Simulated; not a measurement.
# SiH2, PBE: a self-consistent calculation at fixed positions

Program: an electronic-structure code (development build), plane waves with its own PAW datasets. The system is an isolated atom, molecule or cluster in a periodic box.

## Input

Lengths are in Å, energies in eV and positions fractional. Keys for the starting density, mixing and convergence are left out.

```yaml
crystal:
  lattice:
    - [10.49316, 0.0, 0.0]
    - [0.0, 11.374943, 0.0]
    - [0.0, 0.0, 10.999671]
  atoms:
    - { symbol: Si, position: [0.459823535, 0.549506523, 0.534309915], spin: 2.0 }
    - { symbol: H, position: [0.540176465, 0.570415423, 0.436030951], spin: 0.0 }
    - { symbol: H, position: [0.460001559, 0.429584577, 0.563969049], spin: 0.0 }
kpoints:
  mp_grid: { grid: [1, 1, 1], shift: [0.0, 0.0, 0.0] }
magnetization:
  spin_polarized: true
scf:
  occupations: { method: fermi_dirac }
hamiltonian:
  pseudopotentials: { kind: paw }
  xc: pbe
basis:
  ecutwfc: 420
```

## Result

- Free energy: -664.3728 eV per cell, -221.4576 eV per atom (its zero depends on the PAW datasets)
- Energy extrapolated to zero smearing: -664.3721 eV per cell
- Valence electrons: 6
- k-points at the start of the run: 1
- Spin: collinear, with every site's spin moment under 0.01 μB

Electrons near each atom are the smooth valence density's integral over a sphere (radii in Å: Si 1.40, H 0.66). The spheres may overlap, only waves up to 11 Å⁻¹ are summed, and the values aren't ionic charges.

| Atom | Electrons |
|---|---|
| Si 1 | 3.48 |
| H 2 | 0.78 |
| H 3 | 0.77 |

Long-wave Fourier components of the smooth valence density, as its integral over the cell times exp(-iG·r), in electrons:

| h k l | d, Å | Re | Im |
|---|---|---|---|
| 0 1 0 | 11.375 | -5.17 | 1.16 |
| 0 0 1 | 11.000 | -5.31 | 0.81 |
| 1 0 0 | 10.493 | -5.34 | -0.94 |
| 0 1 1 | 7.907 | 4.65 | -1.69 |
| 0 1 -1 | 7.907 | 4.53 | -0.33 |
| 1 1 0 | 7.713 | 4.74 | -0.20 |
| 1 -1 0 | 7.713 | 4.50 | 1.77 |
| 1 0 1 | 7.593 | 5.21 | 0.13 |
| 1 0 -1 | 7.593 | 4.28 | 1.51 |
| 1 1 1 | 6.315 | -4.69 | 0.85 |
| 1 1 -1 | 6.315 | -3.72 | -0.49 |
| 1 -1 1 | 6.315 | -4.32 | -1.06 |
| 1 -1 -1 | 6.315 | -3.68 | -2.03 |
| 0 2 0 | 5.688 | 3.23 | -1.63 |

This state isn't known to be the ground state.
